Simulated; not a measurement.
# W, r2SCAN: a self-consistent calculation at fixed positions

Program: an electronic-structure code (development build), plane waves with its own PAW datasets. The cell matches entry 9006508 of the Crystallography Open Database, at 1.033 times its volume per atom.

## Input

Lengths are in Å, energies in eV and positions fractional. Keys for the starting density, mixing and convergence are left out.

```yaml
crystal:
  lattice:
    - [-1.62944577, 1.62944577, 1.62944577]
    - [1.62944577, -1.62944577, 1.62944577]
    - [1.62944577, 1.62944577, -1.62944577]
  atoms:
    - { symbol: W, position: [0.0, 0.0, 0.0] }
kpoints:
  mp_grid: { grid: [8, 8, 8], shift: [0.0, 0.0, 0.0] }
magnetization:
  spin_polarized: false
scf:
  occupations: { method: fermi_dirac, width: 0.0327 }
  lower_state_search: "off"
hamiltonian:
  pseudopotentials: { kind: paw }
  xc: r2scan
basis:
  ecutwfc: 500
```

## Result

- Free energy: -10397.1992 eV per cell, -10397.1992 eV per atom (its zero depends on the PAW datasets)
- Energy extrapolated to zero smearing: -10397.1992 eV per cell
- Valence electrons: 14
- k-points at the start of the run: 29
- Spin: not polarised

Electrons near each atom are the smooth valence density's integral over a sphere (radii in Å: W 1.40). The spheres may overlap, only waves up to 11 Å⁻¹ are summed, and the values aren't ionic charges.

| Atom | Electrons |
|---|---|
| W 1 | 12.42 |

Long-wave Fourier components of the smooth valence density, as its integral over the cell times exp(-iG·r), in electrons:

| h k l | d, Å | Re | Im |
|---|---|---|---|
| 0 0 1 | 2.304 | 5.01 | 0.00 |
| 0 1 0 | 2.304 | 5.01 | 0.00 |
| 0 1 -1 | 2.304 | 5.01 | 0.00 |
| 1 0 0 | 2.304 | 5.01 | 0.00 |
| 1 0 -1 | 2.304 | 5.01 | 0.00 |
| 1 -1 0 | 2.304 | 5.01 | 0.00 |
| 1 1 -1 | 1.629 | 2.32 | 0.00 |
| 1 -1 1 | 1.629 | 2.32 | 0.00 |
| 1 -1 -1 | 1.629 | 2.32 | 0.00 |
| 2 0 -1 | 1.330 | 1.18 | 0.00 |
| 2 -1 0 | 1.330 | 1.18 | 0.00 |
| 0 1 1 | 1.330 | 1.18 | 0.00 |
| 0 1 -2 | 1.330 | 1.18 | 0.00 |
| 0 2 -1 | 1.330 | 1.18 | 0.00 |

This state isn't known to be the ground state.
